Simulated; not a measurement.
# BaB6, r2SCAN: a self-consistent calculation at fixed positions

Program: an electronic-structure code (development build), plane waves with its own PAW datasets. The cell is a slab in vacuum. It was generated, and needn't be a real material.

## Input

Lengths are in Å, energies in eV and positions fractional. Keys for the starting density, mixing and convergence are left out.

```yaml
crystal:
  lattice:
    - [4.30568, 0.0, 0.0]
    - [-0.14205, -5.883407, 0.0]
    - [0.0, 0.0, 18.83575708]
  atoms:
    - { symbol: Ba, position: [0.04646, 0.733016, 0.48430792] }
    - { symbol: B, position: [0.528638, 0.374313, 0.45178581] }
    - { symbol: B, position: [0.557368, 0.085592, 0.45126936] }
    - { symbol: B, position: [0.473986, 0.146357, 0.53797372] }
    - { symbol: B, position: [0.507582, 0.428382, 0.54873064] }
    - { symbol: B, position: [0.210845, 0.267382, 0.49104103] }
    - { symbol: B, position: [0.822553, 0.240508, 0.50340176] }
kpoints:
  mp_grid: { grid: [4, 3, 1], shift: [0.0, 0.0, 0.0] }
magnetization:
  spin_polarized: false
scf:
  occupations: { method: gaussian, width: 0.0146 }
  lower_state_search: "off"
hamiltonian:
  pseudopotentials: { kind: paw }
  xc: r2scan
efield:
  axis: 3
  dipole_correction: true
basis:
  ecutwfc: 500
```

## Result

- Free energy: -6898.5873 eV per cell, -985.5125 eV per atom (its zero depends on the PAW datasets)
- Energy extrapolated to zero smearing: -6898.5873 eV per cell
- Valence electrons: 28
- k-points at the start of the run: 7
- Spin: not polarised

Electrons near each atom are the smooth valence density's integral over a sphere (radii in Å: Ba 1.40, B 1.15). The spheres may overlap, only waves up to 11 Å⁻¹ are summed, and the values aren't ionic charges.

| Atom | Electrons |
|---|---|
| Ba 1 | 7.39 |
| B 2 | 3.23 |
| B 3 | 3.06 |
| B 4 | 3.44 |
| B 5 | 2.86 |
| B 6 | 3.47 |
| B 7 | 3.35 |

Long-wave Fourier components of the smooth valence density, as its integral over the cell times exp(-iG·r), in electrons:

| h k l | d, Å | Re | Im |
|---|---|---|---|
| 0 0 1 | 18.836 | -26.8 | -1.22 |
| 0 0 2 | 9.418 | 23.4 | 2.21 |
| 0 0 3 | 6.279 | -18.6 | -2.82 |
| 0 1 0 | 5.883 | -1.31 | -4.03 |
| 0 1 1 | 5.616 | 1.67 | 3.45 |
| 0 1 -1 | 5.616 | 0.78 | 4.04 |
| 0 1 2 | 4.990 | -1.86 | -2.45 |
| 0 1 -2 | 4.990 | -0.14 | -3.48 |
| 0 0 4 | 4.709 | 13.6 | 3.01 |
| 1 0 0 | 4.304 | -1.39 | -0.88 |
| 0 1 3 | 4.293 | 1.90 | 1.32 |
| 0 1 -3 | 4.293 | -0.50 | 2.52 |
| 1 0 1 | 4.196 | 1.11 | 0.51 |
| 1 0 -1 | 4.196 | 0.99 | 1.29 |

This state isn't known to be the ground state.
